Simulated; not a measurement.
# In2Rb2, a composed functional: a self-consistent calculation at fixed positions

Program: an electronic-structure code (development build), plane waves with its own PAW datasets. The cell is a known structure type with other elements put in, then strained and with its atoms displaced. It was generated, and needn't be a real material.

## Input

Lengths are in Å, energies in eV and positions fractional. Keys for the starting density, mixing and convergence are left out.

```yaml
crystal:
  lattice:
    - [4.770447, -0.07098, 0.010602]
    - [2.480561, -6.409796, -0.140834]
    - [-0.010959, -0.112464, -4.836474]
  atoms:
    - { symbol: In, position: [0.38462, 0.143668, 0.766108] }
    - { symbol: In, position: [0.514195, 0.831425, 0.263199] }
    - { symbol: Rb, position: [0.12448, 0.70649, 0.847789] }
    - { symbol: Rb, position: [0.855463, 0.308076, 0.179607] }
kpoints:
  mp_grid: { grid: [4, 3, 4], shift: [0.0, 0.5, 0.5] }
magnetization:
  spin_polarized: false
scf:
  occupations: { method: fermi_dirac }
  lower_state_search: "off"
hamiltonian:
  pseudopotentials: { kind: paw }
  xc: { exchange: { rpw86: 0.59, pbe: 0.41 }, correlation: lda }
basis:
  ecutwfc: 420
```

## Result

- Free energy: -18025.6531 eV per cell, -4506.4133 eV per atom (its zero depends on the PAW datasets)
- Energy extrapolated to zero smearing: -18025.5897 eV per cell
- Valence electrons: 44
- k-points at the start of the run: 24
- Spin: not polarised

Electrons near each atom are the smooth valence density's integral over a sphere (radii in Å: In 1.40, Rb 1.40). The spheres may overlap, only waves up to 11 Å⁻¹ are summed, and the values aren't ionic charges.

| Atom | Electrons |
|---|---|
| In 1 | 11.50 |
| In 2 | 11.51 |
| Rb 3 | 7.52 |
| Rb 4 | 7.52 |

Long-wave Fourier components of the smooth valence density, as its integral over the cell times exp(-iG·r), in electrons:

| h k l | d, Å | Re | Im |
|---|---|---|---|
| 0 1 0 | 6.367 | 8.05 | 1.20 |
| 0 0 1 | 4.833 | 6.51 | -0.56 |
| 1 1 0 | 4.511 | -9.44 | -6.40 |
| 1 0 0 | 4.423 | -9.43 | -5.21 |
| 0 1 1 | 3.938 | 4.86 | 1.19 |
| 0 1 -1 | 3.766 | -7.61 | -2.23 |
| 1 1 1 | 3.316 | -13.4 | -2.42 |
| 1 0 -1 | 3.297 | -9.06 | -3.09 |
| 1 1 -1 | 3.279 | 16.9 | 5.10 |
| 1 0 1 | 3.229 | 15.1 | 1.23 |
| 1 2 0 | 3.219 | -9.02 | 0.14 |
| 0 2 0 | 3.183 | -13.3 | -0.30 |
| 1 -1 0 | 3.124 | -10.7 | -1.55 |
| 1 2 1 | 2.719 | -17.5 | -4.58 |

This state isn't known to be the ground state.
